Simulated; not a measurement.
# S4GeHgCu2, r2SCAN: a self-consistent calculation at fixed positions

Program: an electronic-structure code (development build), plane waves with its own PAW datasets. The cell is strained, with displaced atoms. It was generated, and needn't be a real material.

## Input

Lengths are in Å, energies in eV and positions fractional. Keys for the starting density, mixing and convergence are left out.

```yaml
crystal:
  lattice:
    - [-0.025901, 5.665317, -0.025634]
    - [5.682517, -0.025901, 0.020782]
    - [2.808345, 2.844332, -5.412088]
  atoms:
    - { symbol: S, position: [0.433113, 0.428885, 0.712944] }
    - { symbol: S, position: [0.623653, 0.128984, 0.276871] }
    - { symbol: S, position: [0.833948, 0.857554, 0.72064] }
    - { symbol: S, position: [0.187516, 0.576334, 0.247298] }
    - { symbol: Ge, position: [0.529207, 0.482247, 0.972787] }
    - { symbol: Hg, position: [0.060062, 0.023498, 0.973959] }
    - { symbol: Cu, position: [0.748824, 0.292948, 0.506057] }
    - { symbol: Cu, position: [0.221629, 0.777907, 0.482766] }
kpoints:
  mp_grid: { grid: [4, 4, 4], shift: [0.5, 0.5, 0.0] }
magnetization:
  spin_polarized: true
scf:
  occupations: { method: fermi_dirac }
hamiltonian:
  pseudopotentials: { kind: paw }
  xc: r2scan
basis:
  ecutwfc: 500
```

## Result

- Free energy: -35018.4725 eV per cell, -4377.3091 eV per atom (its zero depends on the PAW datasets)
- Energy extrapolated to zero smearing: -35018.4705 eV per cell
- Valence electrons: 96
- k-points at the start of the run: 32
- Spin: collinear, with every site's spin moment under 0.01 μB

Electrons near each atom are the smooth valence density's integral over a sphere (radii in Å: S 1.32, Ge 1.40, Hg 1.40, Cu 1.40). The spheres may overlap, only waves up to 11 Å⁻¹ are summed, and the values aren't ionic charges.

| Atom | Electrons |
|---|---|
| S 1 | 5.55 |
| S 2 | 5.25 |
| S 3 | 5.40 |
| S 4 | 5.35 |
| Ge 5 | 13.21 |
| Hg 6 | 18.47 |
| Cu 7 | 18.66 |
| Cu 8 | 18.45 |

Long-wave Fourier components of the smooth valence density, as the integral over the cell of the density times exp(-iG·r), in electrons:

| h k l | d, Å | Re | Im |
|---|---|---|---|
| 0 0 1 | 5.409 | -8.46 | 3.42 |
| 0 1 0 | 5.046 | 0.99 | -2.96 |
| 1 0 1 | 5.037 | -2.94 | -5.24 |
| 0 1 1 | 5.016 | 6.39 | -3.61 |
| 1 0 0 | 5.000 | 3.40 | -2.61 |
| 1 -1 0 | 4.030 | -4.78 | -13.9 |
| 1 1 1 | 3.994 | -5.70 | -2.49 |
| 1 -1 1 | 3.250 | 52.0 | 19.2 |
| 1 1 2 | 3.215 | 51.3 | -12.3 |
| 1 -1 -1 | 3.214 | 47.6 | -11.9 |
| 1 1 0 | 3.211 | 51.8 | -0.42 |
| 0 1 -1 | 3.055 | 3.26 | -2.77 |
| 1 0 2 | 3.055 | 11.3 | -1.63 |
| 0 1 2 | 3.035 | 0.37 | -0.26 |

This state isn't known to be the ground state.
